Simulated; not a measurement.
# S4Na2Mn2, r2SCAN: a self-consistent calculation at fixed positions

Program: an electronic-structure code (development build), plane waves with its own PAW datasets. The cell is a known structure type with other elements put in, at an estimated volume. It was generated, and needn't be a real material.

## Input

Lengths are in Å, energies in eV and positions fractional. Keys for the starting density, mixing and convergence are left out.

```yaml
crystal:
  lattice:
    - [0.0, 0.0, 5.431741]
    - [6.286737, 0.0, 0.0]
    - [3.143369, 5.446829, -2.71587]
  atoms:
    - { symbol: S, position: [0.865, 0.085, 0.23] }
    - { symbol: S, position: [0.635, 0.915, 0.77] }
    - { symbol: S, position: [0.135, 0.315, 0.77] }
    - { symbol: S, position: [0.365, 0.685, 0.23] }
    - { symbol: Na, position: [0.28, 0.72, 0.56] }
    - { symbol: Na, position: [0.72, 0.28, 0.44] }
    - { symbol: Mn, position: [0.0, 0.0, 0.0] }
    - { symbol: Mn, position: [0.5, 0.0, 0.0] }
kpoints:
  mp_grid: { grid: [4, 4, 4], shift: [0.0, 0.0, 0.0] }
magnetization:
  spin_polarized: false
scf:
  occupations: { method: fermi_dirac }
  lower_state_search: "off"
hamiltonian:
  pseudopotentials: { kind: paw }
  xc: r2scan
basis:
  ecutwfc: 500
```

## Result

- Free energy: -14413.0546 eV per cell, -1801.6318 eV per atom (its zero depends on the PAW datasets)
- Energy extrapolated to zero smearing: -14412.8856 eV per cell
- Valence electrons: 72
- k-points at the start of the run: 18
- Spin: not polarised

Electrons near each atom are the smooth valence density's integral over a sphere (radii in Å: S 1.32, Na 1.40, Mn 1.40). The spheres may overlap, only waves up to 11 Å⁻¹ are summed, and the values aren't ionic charges.

| Atom | Electrons |
|---|---|
| S 1 | 5.43 |
| S 2 | 5.43 |
| S 3 | 5.43 |
| S 4 | 5.43 |
| Na 5 | 8.44 |
| Na 6 | 8.44 |
| Mn 7 | 14.92 |
| Mn 8 | 14.89 |

Long-wave Fourier components of the smooth valence density, as its integral over the cell times exp(-iG·r), in electrons:

| h k l | d, Å | Re | Im |
|---|---|---|---|
| 0 0 1 | 5.447 | 14.0 | 0.00 |
| 0 1 0 | 5.445 | 27.7 | 0.00 |
| 0 1 1 | 5.445 | 27.7 | 0.00 |
| 1 0 0 | 4.861 | -2.84 | 0.00 |
| 1 0 -1 | 4.861 | -2.84 | 0.00 |
| 1 1 0 | 4.110 | 14.8 | 0.00 |
| 1 -1 -1 | 4.110 | 14.8 | 0.00 |
| 1 1 1 | 3.281 | -12.8 | -11.4 |
| 1 -1 0 | 3.281 | -12.8 | 11.4 |
| 1 1 -1 | 3.281 | -12.8 | 11.4 |
| 1 -1 -2 | 3.281 | -12.8 | -11.4 |
| 0 1 -1 | 3.144 | 26.4 | 0.00 |
| 0 1 2 | 3.144 | 26.4 | 0.00 |
| 0 2 1 | 3.143 | 25.8 | 0.00 |

This state isn't known to be the ground state.
